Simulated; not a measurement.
# S4Nb2, HSE06: a self-consistent calculation at fixed positions

Program: an electronic-structure code (development build), plane waves with its own PAW datasets. The cell is a known structure type with other elements put in, at an estimated volume. It was generated, and needn't be a real material.

## Input

Lengths are in Å, energies in eV and positions fractional. Keys for the starting density, mixing and convergence are left out.

```yaml
crystal:
  lattice:
    - [3.753819, 0.0, 0.0]
    - [0.0, 3.753819, 0.0]
    - [0.0, 0.0, 7.669851]
  atoms:
    - { symbol: S, position: [0.0, 0.0, 0.0] }
    - { symbol: S, position: [0.5, 0.5, 0.0] }
    - { symbol: S, position: [0.5, 0.0, 0.63] }
    - { symbol: S, position: [0.0, 0.5, 0.37] }
    - { symbol: Nb, position: [0.5, 0.0, 0.27], spin: 1.0 }
    - { symbol: Nb, position: [0.0, 0.5, 0.73], spin: -1.0 }
kpoints:
  mp_grid: { grid: [5, 5, 3], shift: [0, 0, 0] }
magnetization:
  spin_polarized: true
scf:
  occupations: { method: fermi_dirac }
hamiltonian:
  pseudopotentials: { kind: paw }
  xc: hse06
basis:
  ecutwfc: 420
```

## Result

- Free energy: -12720.3381 eV per cell, -2120.0563 eV per atom (its zero depends on the PAW datasets)
- Energy extrapolated to zero smearing: -12720.2850 eV per cell
- Valence electrons: 50
- k-points at the start of the run: 12
- Spin: collinear
- Total spin moment of the cell: about -3.1 μB

Electrons near each atom are the smooth valence density's integral over a sphere (radii in Å: S 1.32, Nb 1.40). The spheres may overlap, only waves up to 11 Å⁻¹ are summed, and the values aren't ionic charges. The spin moments are the program's own, from other spheres that don't overlap.

| Atom | Electrons | Spin moment, μB |
|---|---|---|
| S 1 | 5.29 | 0.11 |
| S 2 | 5.29 | 0.11 |
| S 3 | 5.35 | 0.05 |
| S 4 | 5.35 | 0.05 |
| Nb 5 | 10.98 | -1.31 |
| Nb 6 | 10.98 | -1.31 |

Long-wave Fourier components of the smooth valence density, as the integral over the cell of the density times exp(-iG·r), in electrons:

| h k l | d, Å | Re | Im |
|---|---|---|---|
| 0 0 1 | 7.670 | 0.40 | 0.00 |
| 0 0 2 | 3.835 | -9.53 | 0.00 |
| 0 1 1 | 3.372 | 0.00 | -10.4 |
| 0 1 -1 | 3.372 | 0.00 | 10.4 |
| 1 0 1 | 3.372 | 0.00 | 10.4 |
| 1 0 -1 | 3.372 | 0.00 | -10.4 |
| 0 1 2 | 2.683 | 0.00 | -1.34 |
| 0 1 -2 | 2.683 | 0.00 | 1.34 |
| 1 0 2 | 2.683 | 0.00 | 1.34 |
| 1 0 -2 | 2.683 | 0.00 | -1.34 |
| 1 1 0 | 2.654 | -11.5 | 0.00 |
| 1 -1 0 | 2.654 | -11.5 | 0.00 |
| 0 0 3 | 2.557 | 10.5 | 0.00 |
| 1 1 1 | 2.508 | 7.34 | 0.00 |

This state isn't known to be the ground state.
